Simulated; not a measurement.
# Fe4C4O12, PBE +U: a self-consistent calculation at fixed positions

Program: an electronic-structure code (development build), plane waves with its own PAW datasets. The cell matches entry 9015685 of the Crystallography Open Database, at 1.049 times its volume per atom.

## Input

Lengths are in Å, energies in eV and positions fractional. Keys for the starting density, mixing and convergence are left out.

```yaml
crystal:
  lattice:
    - [2.20628819, -1.27379487, 8.46481098]
    - [-2.20628819, 1.27380503, 4.23240549]
    - [2.20628819, 3.82140494, 0.0]
  atoms:
    - { symbol: Fe, position: [0.0, 0.0, 0.0] }
    - { symbol: Fe, position: [0.5, 0.0, 0.5] }
    - { symbol: Fe, position: [0.0, 0.5, 0.5] }
    - { symbol: Fe, position: [0.5, 0.5, 0.0] }
    - { symbol: C, position: [0.25, 0.25, 0.0] }
    - { symbol: C, position: [0.75, 0.25, 0.5] }
    - { symbol: C, position: [0.25, 0.75, 0.5] }
    - { symbol: C, position: [0.75, 0.75, 0.0] }
    - { symbol: O, position: [0.39505, 0.9599, 0.14505] }
    - { symbol: O, position: [0.89505, 0.9599, 0.64505] }
    - { symbol: O, position: [0.10495, 0.5401, 0.14505] }
    - { symbol: O, position: [0.60495, 0.5401, 0.64505] }
    - { symbol: O, position: [0.25, 0.25, 0.7099] }
    - { symbol: O, position: [0.75, 0.25, 0.2099] }
    - { symbol: O, position: [0.10495, 0.0401, 0.35495] }
    - { symbol: O, position: [0.60495, 0.0401, 0.85495] }
    - { symbol: O, position: [0.39505, 0.4599, 0.35495] }
    - { symbol: O, position: [0.89505, 0.4599, 0.85495] }
    - { symbol: O, position: [0.25, 0.75, 0.7901] }
    - { symbol: O, position: [0.75, 0.75, 0.2901] }
kpoints:
  mp_grid: { grid: [3, 5, 4], shift: [0.5, 0.0, 0.0] }
magnetization:
  spin_polarized: false
scf:
  occupations: { method: fermi_dirac }
hamiltonian:
  pseudopotentials: { kind: paw }
  xc: pbe
  hubbard:
    projectors: all-electron-ortho-atomic
    sites: [{ species: Fe, l: d, u_eff: 2.49 }]
basis:
  ecutwfc: 420
```

## Result

- Free energy: -25718.5035 eV per cell, -1285.9252 eV per atom (its zero depends on the PAW datasets)
- Energy extrapolated to zero smearing: -25718.5034 eV per cell
- Valence electrons: 152
- k-points at the start of the run: 24
- Spin: not polarised

Electrons near each atom are the smooth valence density's integral over a sphere (radii in Å: Fe 1.40, C 1.06, O 0.95). The spheres may overlap, only waves up to 11 Å⁻¹ are summed, and the values aren't ionic charges.

| Atom | Electrons |
|---|---|
| Fe 1 | 17.25 |
| Fe 2 | 17.25 |
| Fe 3 | 17.25 |
| Fe 4 | 17.25 |
| C 5 | 6.07 |
| C 6 | 6.07 |
| C 7 | 6.07 |
| C 8 | 6.07 |
| O 9 | 6.09 |
| O 10 | 6.09 |
| O 11 | 6.09 |
| O 12 | 6.09 |
| O 13 | 6.09 |
| O 14 | 6.09 |
| O 15 | 6.09 |
| O 16 | 6.09 |
| O 17 | 6.09 |
| O 18 | 6.09 |
| O 19 | 6.09 |
| O 20 | 6.09 |

Eigenvalues of the Hubbard occupation matrices (for one spin):

- Fe 1 3d: 0.21 0.21 0.97 0.97 0.97
- Fe 2 3d: 0.21 0.21 0.97 0.97 0.97
- Fe 3 3d: 0.21 0.21 0.97 0.97 0.97
- Fe 4 3d: 0.21 0.21 0.97 0.97 0.97

Long-wave Fourier components of the smooth valence density, as its integral over the cell times exp(-iG·r), in electrons:

| h k l | d, Å | Re | Im |
|---|---|---|---|
| 1 1 1 | 3.274 | 29.7 | 0.00 |
| 1 1 -1 | 3.274 | 29.7 | 0.00 |
| 2 0 0 | 3.274 | 29.7 | 0.00 |
| 2 2 0 | 2.442 | 53.9 | 0.00 |
| 3 1 1 | 2.442 | 53.9 | 0.00 |
| 3 1 -1 | 2.442 | 53.9 | 0.00 |
| 0 0 2 | 2.206 | 23.5 | 0.00 |
| 1 -1 1 | 2.206 | 23.5 | 0.00 |
| 1 -1 -1 | 2.206 | 23.5 | 0.00 |
| 4 2 0 | 2.116 | -8.46 | 0.00 |
| 1 2 -1 | 1.956 | 28.5 | 0.00 |
| 1 2 1 | 1.956 | -28.5 | 0.00 |
| 2 1 2 | 1.956 | 28.5 | 0.00 |
| 2 1 -2 | 1.956 | -28.5 | 0.00 |

This state isn't known to be the ground state.
